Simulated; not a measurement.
# Tl2CdSnSb4, PBE: a self-consistent calculation at fixed positions

Program: an electronic-structure code (development build), plane waves with its own PAW datasets. The cell is a known structure type with other elements put in, then strained and with its atoms displaced. It was generated, and needn't be a real material.

## Input

Lengths are in Å, energies in eV and positions fractional. Keys for the starting density, mixing and convergence are left out.

```yaml
crystal:
  lattice:
    - [-4.252437, 4.197364, 3.519747]
    - [4.202366, -4.263408, 3.538665]
    - [4.172408, 4.183379, -3.597968]
  atoms:
    - { symbol: Tl, position: [0.498747, 0.98983, 0.473871] }
    - { symbol: Tl, position: [0.002584, 0.498646, 0.5006] }
    - { symbol: Cd, position: [0.51452, 0.48991, 0.993928] }
    - { symbol: Sn, position: [0.982702, 0.982247, 0.995336] }
    - { symbol: Sb, position: [0.911089, 0.900058, 0.308303] }
    - { symbol: Sb, position: [0.068223, 0.418543, 0.012939] }
    - { symbol: Sb, position: [0.605537, 0.590386, 0.645063] }
    - { symbol: Sb, position: [0.415161, 0.072065, 0.018645] }
kpoints:
  mp_grid: { grid: [4, 4, 3], shift: [0.0, 0.0, 0.5] }
magnetization:
  spin_polarized: false
scf:
  occupations: { method: fermi_dirac }
  lower_state_search: "off"
hamiltonian:
  pseudopotentials: { kind: paw }
  xc: pbe
basis:
  ecutwfc: 420
```

## Result

- Free energy: -63101.5568 eV per cell, -7887.6946 eV per atom (its zero depends on the PAW datasets)
- Energy extrapolated to zero smearing: -63101.4450 eV per cell
- Valence electrons: 120
- k-points at the start of the run: 26
- Spin: not polarised

Electrons near each atom are the smooth valence density's integral over a sphere (radii in Å: Tl 1.40, Cd 1.40, Sn 1.40, Sb 1.40). The spheres may overlap, only waves up to 11 Å⁻¹ are summed, and the values aren't ionic charges.

| Atom | Electrons |
|---|---|
| Tl 1 | 11.18 |
| Tl 2 | 11.17 |
| Cd 3 | 18.93 |
| Sn 4 | 12.63 |
| Sb 5 | 13.25 |
| Sb 6 | 13.01 |
| Sb 7 | 13.14 |
| Sb 8 | 13.09 |

Long-wave Fourier components of the smooth valence density, as its integral over the cell times exp(-iG·r), in electrons:

| h k l | d, Å | Re | Im |
|---|---|---|---|
| 1 -1 0 | 5.981 | 18.8 | -4.35 |
| 0 0 1 | 5.866 | 21.2 | -5.04 |
| 0 1 -1 | 5.449 | -3.19 | 1.61 |
| 1 0 -1 | 5.435 | -2.04 | 0.46 |
| 0 1 0 | 5.358 | -6.04 | 3.21 |
| 1 0 0 | 5.348 | -4.59 | 5.33 |
| 1 -1 1 | 4.189 | 20.7 | -0.58 |
| 1 -1 -1 | 4.186 | 20.8 | -4.54 |
| 1 1 -1 | 3.529 | 0.66 | -0.28 |
| 1 -2 1 | 3.344 | -7.01 | -25.3 |
| 2 -1 -1 | 3.334 | -5.84 | 32.6 |
| 1 -2 0 | 3.322 | -6.43 | -26.8 |
| 0 1 -2 | 3.321 | -8.83 | -28.0 |
| 1 0 -2 | 3.317 | -9.04 | -22.1 |

This state isn't known to be the ground state.
